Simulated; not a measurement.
# RbCd4P3, r2SCAN: a self-consistent calculation at fixed positions

Program: an electronic-structure code (development build), plane waves with its own PAW datasets. The cell is a known structure type with other elements put in, at an estimated volume, with no exact symmetry. It was generated, and needn't be a real material.

## Input

Lengths are in Å, energies in eV and positions fractional. Keys for the starting density, mixing and convergence are left out.

```yaml
crystal:
  lattice:
    - [4.37547563, -0.00209843, 0.00857638]
    - [-0.00209843, 4.35990414, -0.00083878]
    - [0.0212732, -0.00208156, 10.81018583]
  atoms:
    - { symbol: Rb, position: [0.998076, 0.948097, 0.513887] }
    - { symbol: Cd, position: [0.050846, 0.603082, 0.152027] }
    - { symbol: Cd, position: [0.511147, 0.001939, 0.159186] }
    - { symbol: Cd, position: [0.9962, 0.456088, 0.845794] }
    - { symbol: Cd, position: [0.517195, 0.966929, 0.843833] }
    - { symbol: P, position: [0.432804, 0.506513, 0.325486] }
    - { symbol: P, position: [0.505226, 0.540623, 0.71987] }
    - { symbol: P, position: [0.027972, 0.037498, 0.00307] }
kpoints:
  mp_grid: { grid: [4, 4, 2], shift: [0.5, 0.0, 0.0] }
magnetization:
  spin_polarized: false
scf:
  occupations: { method: fermi_dirac }
  lower_state_search: "off"
hamiltonian:
  pseudopotentials: { kind: paw }
  xc: r2scan
basis:
  ecutwfc: 500
```

## Result

- Free energy: -38628.8791 eV per cell, -4828.6099 eV per atom (its zero depends on the PAW datasets)
- Energy extrapolated to zero smearing: -38628.8772 eV per cell
- Valence electrons: 104
- k-points at the start of the run: 16
- Spin: not polarised

Electrons near each atom are the smooth valence density's integral over a sphere (radii in Å: Rb 1.40, Cd 1.40, P 1.39). The spheres may overlap, only waves up to 11 Å⁻¹ are summed, and the values aren't ionic charges.

| Atom | Electrons |
|---|---|
| Rb 1 | 7.45 |
| Cd 2 | 18.82 |
| Cd 3 | 18.72 |
| Cd 4 | 18.83 |
| Cd 5 | 18.89 |
| P 6 | 4.25 |
| P 7 | 4.59 |
| P 8 | 4.61 |

Long-wave Fourier components of the smooth valence density, as its integral over the cell times exp(-iG·r), in electrons:

| h k l | d, Å | Re | Im |
|---|---|---|---|
| 0 0 1 | 10.810 | 36.5 | 0.96 |
| 0 0 2 | 5.405 | -21.3 | 0.52 |
| 1 0 0 | 4.375 | 2.18 | -3.52 |
| 0 1 0 | 4.360 | 5.88 | 10.7 |
| 1 0 1 | 4.061 | -6.61 | -0.28 |
| 1 0 -1 | 4.050 | 5.49 | -2.05 |
| 0 1 -1 | 4.044 | -6.93 | 4.55 |
| 0 1 1 | 4.043 | 8.34 | -0.43 |
| 0 0 3 | 3.603 | -56.9 | -0.29 |
| 1 0 2 | 3.407 | 7.81 | -0.84 |
| 1 0 -2 | 3.394 | 16.5 | 1.84 |
| 0 1 -2 | 3.394 | -1.81 | 1.91 |
| 0 1 2 | 3.393 | 16.9 | -6.27 |
| 1 -1 0 | 3.090 | -43.3 | 4.13 |

This state isn't known to be the ground state.
